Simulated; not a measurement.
# Be2B, a composed functional: a self-consistent calculation at fixed positions

Program: an electronic-structure code (development build), plane waves with its own PAW datasets. The cell is a known structure type with other elements put in, then strained and with its atoms displaced. It was generated, and needn't be a real material.

## Input

Lengths are in Å, energies in eV and positions fractional. Keys for the starting density, mixing and convergence are left out.

```yaml
crystal:
  lattice:
    - [0.012849, 2.111202, 2.088994]
    - [2.10701, 0.019723, 2.08212]
    - [2.135436, 2.132754, -0.008703]
  atoms:
    - { symbol: Be, position: [0.244436, 0.267246, 0.245445] }
    - { symbol: Be, position: [0.743238, 0.761613, 0.756212] }
    - { symbol: B, position: [0.982623, 0.999911, 0.001639] }
kpoints:
  mp_grid: { grid: [7, 7, 7], shift: [0.5, 0.5, 0.5] }
magnetization:
  spin_polarized: false
scf:
  occupations: { method: fermi_dirac }
  lower_state_search: "off"
hamiltonian:
  pseudopotentials: { kind: paw }
  xc:
    exchange: { pbe: { weight: 1.0, kappa: 0.486, mu: 0.1457 } }
    correlation: lda
basis:
  ecutwfc: 420
```

## Result

- Free energy: -341.8496 eV per cell, -113.9499 eV per atom (its zero depends on the PAW datasets)
- Energy extrapolated to zero smearing: -341.8418 eV per cell
- Valence electrons: 7
- k-points at the start of the run: 172
- Spin: not polarised

Electrons near each atom are the smooth valence density's integral over a sphere (radii in Å: Be 1.31, B 1.15). The spheres may overlap, only waves up to 11 Å⁻¹ are summed, and the values aren't ionic charges.

| Atom | Electrons |
|---|---|
| Be 1 | 3.43 |
| Be 2 | 3.43 |
| B 3 | 3.63 |

Long-wave Fourier components of the smooth valence density, as its integral over the cell times exp(-iG·r), in electrons:

| h k l | d, Å | Re | Im |
|---|---|---|---|
| 0 0 1 | 2.454 | 1.14 | -0.01 |
| 1 1 1 | 2.440 | 1.06 | 0.13 |
| 1 0 0 | 2.421 | 1.05 | 0.12 |
| 0 1 0 | 2.410 | 1.03 | 0.01 |
| 0 1 1 | 2.115 | 0.34 | 0.04 |
| 1 0 1 | 2.112 | 0.34 | 0.07 |
| 1 1 0 | 2.090 | 0.34 | 0.12 |
| 1 1 2 | 1.509 | -0.04 | 0.02 |
| 1 0 -1 | 1.492 | -0.04 | 0.01 |
| 0 1 -1 | 1.486 | -0.05 | 0.01 |
| 2 1 1 | 1.485 | -0.07 | 0.02 |
| 1 2 1 | 1.481 | -0.08 | 0.03 |
| 1 -1 0 | 1.480 | -0.08 | -0.01 |
| 0 1 2 | 1.283 | -0.07 | 0.01 |

This state isn't known to be the ground state.
